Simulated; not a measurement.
# Si2Cu2Lu2Ba3P3Na3, a composed functional +U: a self-consistent calculation at fixed positions

Program: an electronic-structure code (development build), plane waves with its own PAW datasets. The cell is a stack of two films. It was generated, and needn't be a real material.

## Input

Lengths are in Å, energies in eV and positions fractional. Keys for the starting density, mixing and convergence are left out.

```yaml
crystal:
  lattice:
    - [7.612674, 0.003864, 0.175308]
    - [-0.002271, -4.35671, -0.099106]
    - [0.273153, 0.262686, 12.082784]
  atoms:
    - { symbol: Si, position: [0.708728, 0.643273, 0.210631] }
    - { symbol: Si, position: [0.168274, 0.707837, 0.027011] }
    - { symbol: Cu, position: [0.268112, 0.703103, 0.216287], spin: 1.0 }
    - { symbol: Cu, position: [0.703367, 0.688496, 0.043371], spin: 1.0 }
    - { symbol: Lu, position: [0.942167, 0.180182, 0.124849] }
    - { symbol: Lu, position: [0.46627, 0.207824, 0.146066] }
    - { symbol: Ba, position: [0.138245, 0.064155, 0.65197] }
    - { symbol: Ba, position: [0.752315, 0.049839, 0.389057] }
    - { symbol: Ba, position: [0.677304, 0.069008, 0.776316] }
    - { symbol: P, position: [0.825467, 0.592028, 0.594551] }
    - { symbol: P, position: [0.321547, 0.538573, 0.834998] }
    - { symbol: Na, position: [0.977607, 0.606849, 0.878957] }
    - { symbol: Na, position: [0.078669, 0.61169, 0.373498] }
    - { symbol: Na, position: [0.447617, 0.593453, 0.546141] }
    - { symbol: P, position: [0.339866, 0.084141, 0.384373] }
kpoints:
  mp_grid: { grid: [3, 4, 2], shift: [0.0, 0.0, 0.5] }
magnetization:
  spin_polarized: true
scf:
  occupations: { method: fermi_dirac }
hamiltonian:
  pseudopotentials: { kind: paw }
  xc: { exchange: { pbe: 0.78, slater: 0.22 }, correlation: lyp }
  hubbard:
    projectors: all-electron-ortho-atomic
    sites: [{ species: Cu, l: d, u_eff: 6.79 }]
basis:
  ecutwfc: 420
```

## Result

- Free energy: -68123.8573 eV per cell, -4541.5905 eV per atom (its zero depends on the PAW datasets)
- Energy extrapolated to zero smearing: -68123.7740 eV per cell
- Valence electrons: 168
- k-points at the start of the run: 12
- Spin: collinear, with every site's spin moment under 0.01 μB

Electrons near each atom are the smooth valence density's integral over a sphere (radii in Å: Si 1.40, Cu 1.40, Lu 1.40, Ba 1.40, P 1.39, Na 1.40). The spheres may overlap, only waves up to 11 Å⁻¹ are summed, and the values aren't ionic charges.

| Atom | Electrons |
|---|---|
| Si 1 | 3.72 |
| Si 2 | 3.14 |
| Cu 3 | 18.55 |
| Cu 4 | 18.72 |
| Lu 5 | 22.80 |
| Lu 6 | 22.79 |
| Ba 7 | 7.38 |
| Ba 8 | 7.46 |
| Ba 9 | 7.36 |
| P 10 | 4.36 |
| P 11 | 4.24 |
| Na 12 | 8.54 |
| Na 13 | 8.43 |
| Na 14 | 8.30 |
| P 15 | 4.30 |

Long-wave Fourier components of the smooth valence density, as its integral over the cell times exp(-iG·r), in electrons:

| h k l | d, Å | Re | Im |
|---|---|---|---|
| 0 0 1 | 12.064 | 34.3 | -47.4 |
| 1 0 0 | 7.607 | -0.21 | 3.14 |
| 1 0 1 | 6.571 | -8.01 | 22.3 |
| 1 0 -1 | 6.306 | 10.9 | 9.55 |
| 0 0 2 | 6.032 | -7.54 | -44.3 |
| 1 0 2 | 4.835 | 4.34 | 36.5 |
| 1 0 -2 | 4.625 | -1.66 | 11.7 |
| 0 1 0 | 4.354 | -4.45 | 5.62 |
| 0 1 -1 | 4.154 | 7.04 | -1.50 |
| 0 1 1 | 4.038 | -7.35 | -10.1 |
| 0 0 3 | 4.021 | -30.1 | -20.7 |
| 2 0 0 | 3.803 | 3.56 | 11.7 |
| 1 1 0 | 3.779 | 6.20 | 9.15 |
| 1 -1 0 | 3.778 | -6.11 | 5.21 |

This state isn't known to be the ground state.
